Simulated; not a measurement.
# Se6Tl6B2, PBE: a self-consistent calculation at fixed positions

Program: an electronic-structure code (development build), plane waves with its own PAW datasets. The cell is a slab in vacuum. It was generated, and needn't be a real material.

## Input

Lengths are in Å, energies in eV and positions fractional. Keys for the starting density, mixing and convergence are left out.

```yaml
crystal:
  lattice:
    - [5.518022, 0.0, 0.0]
    - [-1.015332, -6.690906, 0.0]
    - [0.0, 0.0, 27.06280806]
  atoms:
    - { symbol: Se, position: [0.681682, 0.466544, 0.53061514] }
    - { symbol: Se, position: [0.293773, 0.546571, 0.35421888] }
    - { symbol: Se, position: [0.223029, 0.143186, 0.46974763] }
    - { symbol: Se, position: [0.709571, 0.81967, 0.65486995] }
    - { symbol: Se, position: [0.743379, 0.84936, 0.40934092] }
    - { symbol: Se, position: [0.18982, 0.160529, 0.59915064] }
    - { symbol: Tl, position: [0.664738, 0.327309, 0.64426468] }
    - { symbol: Tl, position: [0.264178, 0.654002, 0.46861438] }
    - { symbol: Tl, position: [0.244745, 0.654309, 0.60474006] }
    - { symbol: Tl, position: [0.751628, 0.325233, 0.42307874] }
    - { symbol: Tl, position: [0.812369, 0.968468, 0.54423939] }
    - { symbol: Tl, position: [0.193517, 0.054022, 0.35772891] }
    - { symbol: B, position: [0.286196, 0.210839, 0.53376486] }
    - { symbol: B, position: [0.59618, 0.753768, 0.34513005] }
kpoints:
  mp_grid: { grid: [4, 3, 1], shift: [0.0, 0.0, 0.0] }
magnetization:
  spin_polarized: false
scf:
  occupations: { method: fermi_dirac }
hamiltonian:
  pseudopotentials: { kind: paw }
  xc: pbe
basis:
  ecutwfc: 420
```

## Result

- Free energy: -101790.3071 eV per cell, -7270.7362 eV per atom (its zero depends on the PAW datasets)
- Energy extrapolated to zero smearing: -101790.1910 eV per cell
- Valence electrons: 180
- k-points at the start of the run: 7
- Spin: not polarised

Electrons near each atom are the smooth valence density's integral over a sphere (radii in Å: Se 1.40, Tl 1.40, B 1.15). The spheres may overlap, only waves up to 11 Å⁻¹ are summed, and the values aren't ionic charges.

| Atom | Electrons |
|---|---|
| Se 1 | 14.84 |
| Se 2 | 14.97 |
| Se 3 | 15.27 |
| Se 4 | 14.78 |
| Se 5 | 15.06 |
| Se 6 | 15.23 |
| Tl 7 | 11.16 |
| Tl 8 | 11.17 |
| Tl 9 | 11.16 |
| Tl 10 | 11.18 |
| Tl 11 | 11.24 |
| Tl 12 | 11.16 |
| B 13 | 3.02 |
| B 14 | 2.53 |

Long-wave Fourier components of the smooth valence density, as the integral over the cell of the density times exp(-iG·r), in electrons:

| h k l | d, Å | Re | Im |
|---|---|---|---|
| 0 0 1 | 27.063 | -143 | 2.48 |
| 0 0 2 | 13.531 | 59.1 | -2.22 |
| 0 0 3 | 9.021 | 17.2 | -0.96 |
| 0 0 4 | 6.766 | -44.6 | 4.66 |
| 0 1 0 | 6.691 | 2.43 | -0.10 |
| 0 1 1 | 6.495 | 0.58 | 6.38 |
| 0 1 -1 | 6.495 | -4.82 | 1.44 |
| 0 1 2 | 5.998 | -4.52 | -12.9 |
| 0 1 -2 | 5.998 | 6.58 | -9.84 |
| 1 0 0 | 5.456 | -6.94 | -2.14 |
| 0 0 5 | 5.413 | 24.3 | -6.27 |
| 0 1 3 | 5.374 | 8.46 | 11.9 |
| 0 1 -3 | 5.374 | -6.10 | 17.4 |
| 1 0 1 | 5.348 | -15.1 | -0.09 |

This state isn't known to be the ground state.
